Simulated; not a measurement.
# PdHf2, r2SCAN: a self-consistent calculation at fixed positions

Program: an electronic-structure code (development build), plane waves with its own PAW datasets. The cell matches entry 1522586 of the Crystallography Open Database, at 1.019 times its volume per atom.

## Input

Lengths are in Å, energies in eV and positions fractional. Keys for the starting density, mixing and convergence are left out.

```yaml
crystal:
  lattice:
    - [-1.63595527, 1.63595527, 5.56607236]
    - [1.63595527, -1.63595527, 5.56607236]
    - [1.63595527, 1.63595527, -5.56607236]
  atoms:
    - { symbol: Pd, position: [0.0, 0.0, 0.0] }
    - { symbol: Hf, position: [0.33, 0.33, 0.0] }
    - { symbol: Hf, position: [0.67, 0.67, 0.0] }
kpoints:
  mp_grid: { grid: [6, 6, 8], shift: [0.5, 0.5, 0.5] }
magnetization:
  spin_polarized: false
scf:
  occupations: { method: fermi_dirac }
  lower_state_search: "off"
hamiltonian:
  pseudopotentials: { kind: paw }
  xc: r2scan
basis:
  ecutwfc: 500
```

## Result

- Free energy: -38453.1005 eV per cell, -12817.7002 eV per atom (its zero depends on the PAW datasets)
- Energy extrapolated to zero smearing: -38453.0700 eV per cell
- Valence electrons: 70
- k-points at the start of the run: 84
- Spin: not polarised

Electrons near each atom are the smooth valence density's integral over a sphere (radii in Å: Pd 1.40, Hf 1.40). The spheres may overlap, only waves up to 11 Å⁻¹ are summed, and the values aren't ionic charges.

| Atom | Electrons |
|---|---|
| Pd 1 | 17.30 |
| Hf 2 | 24.03 |
| Hf 3 | 24.03 |

Long-wave Fourier components of the smooth valence density, as its integral over the cell times exp(-iG·r), in electrons:

| h k l | d, Å | Re | Im |
|---|---|---|---|
| 1 1 -1 | 5.566 | -8.70 | 0.00 |
| 0 1 0 | 3.139 | -5.09 | 0.00 |
| 0 1 -1 | 3.139 | -5.09 | 0.00 |
| 1 0 0 | 3.139 | -5.09 | 0.00 |
| 1 0 -1 | 3.139 | -5.09 | 0.00 |
| 2 2 -2 | 2.783 | -2.95 | 0.00 |
| 1 2 -2 | 2.454 | 39.4 | 0.00 |
| 1 2 -1 | 2.454 | 39.4 | 0.00 |
| 2 1 -2 | 2.454 | 39.4 | 0.00 |
| 2 1 -1 | 2.454 | 39.4 | 0.00 |
| 0 0 1 | 2.314 | 37.2 | 0.00 |
| 1 -1 0 | 2.314 | 37.2 | 0.00 |
| 0 2 -1 | 2.136 | -5.81 | 0.00 |
| 1 1 0 | 2.136 | -5.81 | 0.00 |

This state isn't known to be the ground state.
